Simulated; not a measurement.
# LaBi2O4I, r2SCAN: a self-consistent calculation at fixed positions

Program: an electronic-structure code (development build), plane waves with its own PAW datasets. The cell matches entry 1526533 of the Crystallography Open Database, at 0.998 times its volume per atom.

## Input

Lengths are in Å, energies in eV and positions fractional. Keys for the starting density, mixing and convergence are left out.

```yaml
crystal:
  lattice:
    - [3.998793, 0.0, 0.0]
    - [0.0, 3.998793, 0.0]
    - [0.0, 0.0, 9.650673]
  atoms:
    - { symbol: La, position: [0.0, 0.0, 0.0] }
    - { symbol: Bi, position: [0.5, 0.5, 0.7344] }
    - { symbol: Bi, position: [0.5, 0.5, 0.2656] }
    - { symbol: O, position: [0.5, 0.0, 0.847] }
    - { symbol: O, position: [0.0, 0.5, 0.847] }
    - { symbol: O, position: [0.5, 0.0, 0.153] }
    - { symbol: O, position: [0.0, 0.5, 0.153] }
    - { symbol: I, position: [0.0, 0.0, 0.5] }
kpoints:
  mp_grid: { grid: [5, 5, 2], shift: [0.5, 0.5, 0.5] }
magnetization:
  spin_polarized: false
scf:
  occupations: { method: gaussian, width: 0.0498 }
  lower_state_search: "off"
hamiltonian:
  pseudopotentials: { kind: paw }
  xc: r2scan
basis:
  ecutwfc: 500
```

## Result

- Free energy: -40895.1207 eV per cell, -5111.8901 eV per atom (its zero depends on the PAW datasets)
- Energy extrapolated to zero smearing: -40895.1207 eV per cell
- Valence electrons: 82
- k-points at the start of the run: 6
- Spin: not polarised

Electrons near each atom are the smooth valence density's integral over a sphere (radii in Å: La 1.40, Bi 1.40, O 0.95, I 1.40). The spheres may overlap, only waves up to 11 Å⁻¹ are summed, and the values aren't ionic charges.

| Atom | Electrons |
|---|---|
| La 1 | 8.23 |
| Bi 2 | 12.64 |
| Bi 3 | 12.64 |
| O 4 | 5.70 |
| O 5 | 5.70 |
| O 6 | 5.70 |
| O 7 | 5.70 |
| I 8 | 15.14 |

Long-wave Fourier components of the smooth valence density, as its integral over the cell times exp(-iG·r), in electrons:

| h k l | d, Å | Re | Im |
|---|---|---|---|
| 0 0 1 | 9.651 | 4.47 | 0.00 |
| 0 0 2 | 4.825 | -8.72 | 0.00 |
| 0 1 0 | 3.999 | -1.37 | 0.00 |
| 1 0 0 | 3.999 | -1.37 | 0.00 |
| 0 1 1 | 3.694 | -4.40 | 0.00 |
| 0 1 -1 | 3.694 | -4.40 | 0.00 |
| 1 0 1 | 3.694 | -4.40 | 0.00 |
| 1 0 -1 | 3.694 | -4.40 | 0.00 |
| 0 0 3 | 3.217 | -19.7 | 0.00 |
| 0 1 2 | 3.079 | 30.4 | 0.00 |
| 0 1 -2 | 3.079 | 30.4 | 0.00 |
| 1 0 2 | 3.079 | 30.4 | 0.00 |
| 1 0 -2 | 3.079 | 30.4 | 0.00 |
| 1 1 0 | 2.828 | 10.4 | 0.00 |

This state isn't known to be the ground state.
